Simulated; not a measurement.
# S4Nb2, LDA with spin-orbit coupling: a self-consistent calculation at fixed positions

Program: an electronic-structure code (development build), plane waves with its own PAW datasets. The cell is strained, with displaced atoms. It was generated, and needn't be a real material.

## Input

Lengths are in Å, energies in eV and positions fractional. Keys for the starting density, mixing and convergence are left out.

```yaml
crystal:
  lattice:
    - [4.902446, 2.910916, 0.012326]
    - [-1.636768, 2.915453, 0.033756]
    - [1.615057, 1.028733, 5.918684]
  atoms:
    - { symbol: S, position: [0.280112, 0.48415, 0.727602] }
    - { symbol: S, position: [0.781985, 0.02901, 0.722424] }
    - { symbol: S, position: [0.240705, 0.980846, 0.271521] }
    - { symbol: S, position: [0.754551, 0.532329, 0.251001] }
    - { symbol: Nb, position: [0.00849, 0.992798, 0.02394], spin: 1, spin_axis: [0.25962, 0.16537, 0.95144] }
    - { symbol: Nb, position: [0.473722, 0.475641, 0.987583], spin: 1, spin_axis: [0.25962, 0.16537, 0.95144] }
kpoints:
  mp_grid: { grid: [4, 5, 3], shift: [0.0, 0.0, 0.0] }
magnetization:
  noncollinear: true
  spin_orbit: true
scf:
  occupations: { method: gaussian, width: 0.1227 }
hamiltonian:
  pseudopotentials: { kind: paw_fr }
  xc: lda
basis:
  ecutwfc: 420
```

## Result

- Free energy: -12370.8458 eV per cell, -2061.8076 eV per atom (its zero depends on the PAW datasets)
- Energy extrapolated to zero smearing: -12370.8310 eV per cell
- Valence electrons: 50
- k-points at the start of the run: 60
- Spin: spinor wavefunctions, with every site's spin moment under 0.01 μB

Electrons near each atom are the smooth valence density's integral over a sphere (radii in Å: S 1.32, Nb 1.40). The spheres may overlap, only waves up to 11 Å⁻¹ are summed, and the values aren't ionic charges.

| Atom | Electrons |
|---|---|
| S 1 | 5.45 |
| S 2 | 5.27 |
| S 3 | 5.46 |
| S 4 | 5.48 |
| Nb 5 | 11.61 |
| Nb 6 | 11.56 |

Long-wave Fourier components of the smooth valence density, as the integral over the cell of the density times exp(-iG·r), in electrons:

| h k l | d, Å | Re | Im |
|---|---|---|---|
| 0 0 1 | 5.914 | 19.0 | -0.83 |
| 1 0 0 | 5.420 | 0.60 | -2.23 |
| 1 0 1 | 4.804 | 0.08 | -4.30 |
| 1 0 -1 | 3.494 | -0.08 | 0.61 |
| 0 1 0 | 3.342 | 0.08 | -0.69 |
| 1 0 2 | 3.018 | 0.52 | -4.63 |
| 0 0 2 | 2.957 | 2.97 | -1.81 |
| 0 1 1 | 2.935 | 1.25 | -2.22 |
| 0 1 -1 | 2.885 | -1.97 | 0.93 |
| 1 1 0 | 2.866 | 13.5 | 1.93 |
| 1 -1 0 | 2.824 | 13.5 | -0.62 |
| 2 0 1 | 2.816 | 10.9 | 1.08 |
| 1 1 1 | 2.785 | 2.85 | 2.26 |
| 2 0 0 | 2.710 | 3.33 | 2.88 |

This state isn't known to be the ground state.
